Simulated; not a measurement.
# Lu2Ge2O7, r2SCAN: a self-consistent calculation at fixed positions

Program: an electronic-structure code (development build), plane waves with its own PAW datasets. The cell is a known structure type with other elements put in, at an estimated volume. It was generated, and needn't be a real material.

## Input

Lengths are in Å, energies in eV and positions fractional. Keys for the starting density, mixing and convergence are left out.

```yaml
crystal:
  lattice:
    - [3.402609, 4.445734, 0.0]
    - [3.402609, -4.445734, 0.0]
    - [0.984985, 0.0, -4.637975]
  atoms:
    - { symbol: Lu, position: [0.30718, 0.69282, 0.0] }
    - { symbol: Lu, position: [0.69282, 0.30718, 0.0] }
    - { symbol: Ge, position: [0.2196, 0.2196, 0.5879] }
    - { symbol: Ge, position: [0.7804, 0.7804, 0.4121] }
    - { symbol: O, position: [0.0, 0.0, 0.5] }
    - { symbol: O, position: [0.3832, 0.3832, 0.2844] }
    - { symbol: O, position: [0.6168, 0.6168, 0.7156] }
    - { symbol: O, position: [0.3877, 0.0857, 0.78] }
    - { symbol: O, position: [0.9143, 0.6123, 0.22] }
    - { symbol: O, position: [0.6123, 0.9143, 0.22] }
    - { symbol: O, position: [0.0857, 0.3877, 0.78] }
kpoints:
  mp_grid: { grid: [4, 4, 4], shift: [0.0, 0.0, 0.0] }
magnetization:
  spin_polarized: false
scf:
  occupations: { method: fermi_dirac }
  lower_state_search: "off"
hamiltonian:
  pseudopotentials: { kind: paw }
  xc: r2scan
basis:
  ecutwfc: 500
```

## Result

- Free energy: -42084.0447 eV per cell, -3825.8222 eV per atom (its zero depends on the PAW datasets)
- Energy extrapolated to zero smearing: -42084.0447 eV per cell
- Valence electrons: 120
- k-points at the start of the run: 24
- Spin: not polarised

Electrons near each atom are the smooth valence density's integral over a sphere (radii in Å: Lu 1.40, Ge 1.40, O 0.95). The spheres may overlap, only waves up to 11 Å⁻¹ are summed, and the values aren't ionic charges.

| Atom | Electrons |
|---|---|
| Lu 1 | 23.00 |
| Lu 2 | 23.00 |
| Ge 3 | 16.74 |
| Ge 4 | 16.74 |
| O 5 | 6.11 |
| O 6 | 5.97 |
| O 7 | 5.97 |
| O 8 | 5.94 |
| O 9 | 5.94 |
| O 10 | 5.94 |
| O 11 | 5.94 |

Long-wave Fourier components of the smooth valence density, as the integral over the cell of the density times exp(-iG·r), in electrons:

| h k l | d, Å | Re | Im |
|---|---|---|---|
| 1 0 0 | 5.329 | -12.3 | 0.00 |
| 0 1 0 | 5.329 | -12.3 | 0.00 |
| 0 0 1 | 4.638 | 18.3 | 0.00 |
| 1 -1 0 | 4.446 | 1.07 | 0.00 |
| 0 1 1 | 3.828 | -4.40 | 0.00 |
| 1 0 1 | 3.828 | -4.40 | 0.00 |
| 1 1 0 | 3.328 | 4.31 | 0.00 |
| 0 1 -1 | 3.242 | -33.7 | 0.00 |
| 1 0 -1 | 3.242 | -33.7 | 0.00 |
| 1 -1 1 | 3.209 | -51.5 | 0.00 |
| 1 -1 -1 | 3.209 | -51.5 | 0.00 |
| 1 1 1 | 3.017 | 57.0 | 0.00 |
| 2 -1 0 | 2.708 | 28.5 | 0.00 |
| 1 -2 0 | 2.708 | 28.5 | 0.00 |

This state isn't known to be the ground state.
